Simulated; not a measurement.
# Pt4Zr4P4, a composed functional: a self-consistent calculation at fixed positions

Program: an electronic-structure code (development build), plane waves with its own PAW datasets. The cell is a known structure type with other elements put in, at an estimated volume, with no exact symmetry. It was generated, and needn't be a real material.

## Input

Lengths are in Å, energies in eV and positions fractional. Keys for the starting density, mixing and convergence are left out.

```yaml
crystal:
  lattice:
    - [6.63783506, 0.02832255, 0.07837644]
    - [0.01690928, 3.98078164, -0.0102258]
    - [0.09022698, -0.01971647, 7.71508188]
  atoms:
    - { symbol: Pt, position: [0.134944, 0.236293, 0.060301] }
    - { symbol: Pt, position: [0.365197, 0.747651, 0.565971] }
    - { symbol: Pt, position: [0.636144, 0.242539, 0.428794] }
    - { symbol: Pt, position: [0.866915, 0.748725, 0.937428] }
    - { symbol: Zr, position: [0.018732, 0.256163, 0.685265] }
    - { symbol: Zr, position: [0.470168, 0.746315, 0.18928] }
    - { symbol: Zr, position: [0.534502, 0.247572, 0.810584] }
    - { symbol: Zr, position: [0.97568, 0.747853, 0.322417] }
    - { symbol: P, position: [0.251062, 0.257242, 0.373663] }
    - { symbol: P, position: [0.235425, 0.734588, 0.879633] }
    - { symbol: P, position: [0.749611, 0.249651, 0.12864] }
    - { symbol: P, position: [0.747027, 0.751939, 0.619205] }
kpoints:
  mp_grid: { grid: [3, 5, 3], shift: [0.5, 0.5, 0.5] }
magnetization:
  spin_polarized: false
scf:
  occupations: { method: fermi_dirac, width: 0.0426 }
  lower_state_search: "off"
hamiltonian:
  pseudopotentials: { kind: paw }
  xc:
    exchange: { pbe: { weight: 1.0, kappa: 0.858, mu: 0.1454 } }
    correlation: pbesol
basis:
  ecutwfc: 420
```

## Result

- Free energy: -69249.2073 eV per cell, -5770.7673 eV per atom (its zero depends on the PAW datasets)
- Energy extrapolated to zero smearing: -69249.1808 eV per cell
- Valence electrons: 140
- k-points at the start of the run: 23
- Spin: not polarised

Electrons near each atom are the smooth valence density's integral over a sphere (radii in Å: Pt 1.40, Zr 1.40, P 1.39). The spheres may overlap, only waves up to 11 Å⁻¹ are summed, and the values aren't ionic charges.

| Atom | Electrons |
|---|---|
| Pt 1 | 17.15 |
| Pt 2 | 17.11 |
| Pt 3 | 17.18 |
| Pt 4 | 17.15 |
| Zr 5 | 10.03 |
| Zr 6 | 10.03 |
| Zr 7 | 9.98 |
| Zr 8 | 10.03 |
| P 9 | 4.80 |
| P 10 | 4.85 |
| P 11 | 4.84 |
| P 12 | 4.83 |

Long-wave Fourier components of the smooth valence density, as its integral over the cell times exp(-iG·r), in electrons:

| h k l | d, Å | Re | Im |
|---|---|---|---|
| 0 0 1 | 7.713 | -0.45 | -0.35 |
| 1 0 0 | 6.636 | 0.71 | 0.62 |
| 1 0 1 | 5.090 | 22.3 | 0.50 |
| 1 0 -1 | 4.973 | 22.4 | -1.30 |
| 0 1 0 | 3.981 | 0.63 | 0.07 |
| 0 0 2 | 3.857 | 15.2 | 1.30 |
| 0 1 -1 | 3.545 | 1.12 | 0.23 |
| 0 1 1 | 3.530 | 0.00 | -1.27 |
| 1 1 0 | 3.427 | 1.10 | 0.30 |
| 1 -1 0 | 3.401 | -1.00 | -0.02 |
| 1 0 2 | 3.369 | -18.6 | -0.28 |
| 2 0 0 | 3.318 | 10.4 | -0.29 |
| 1 0 -2 | 3.301 | 22.5 | -1.52 |
| 1 1 1 | 3.140 | -22.9 | -1.52 |

This state isn't known to be the ground state.
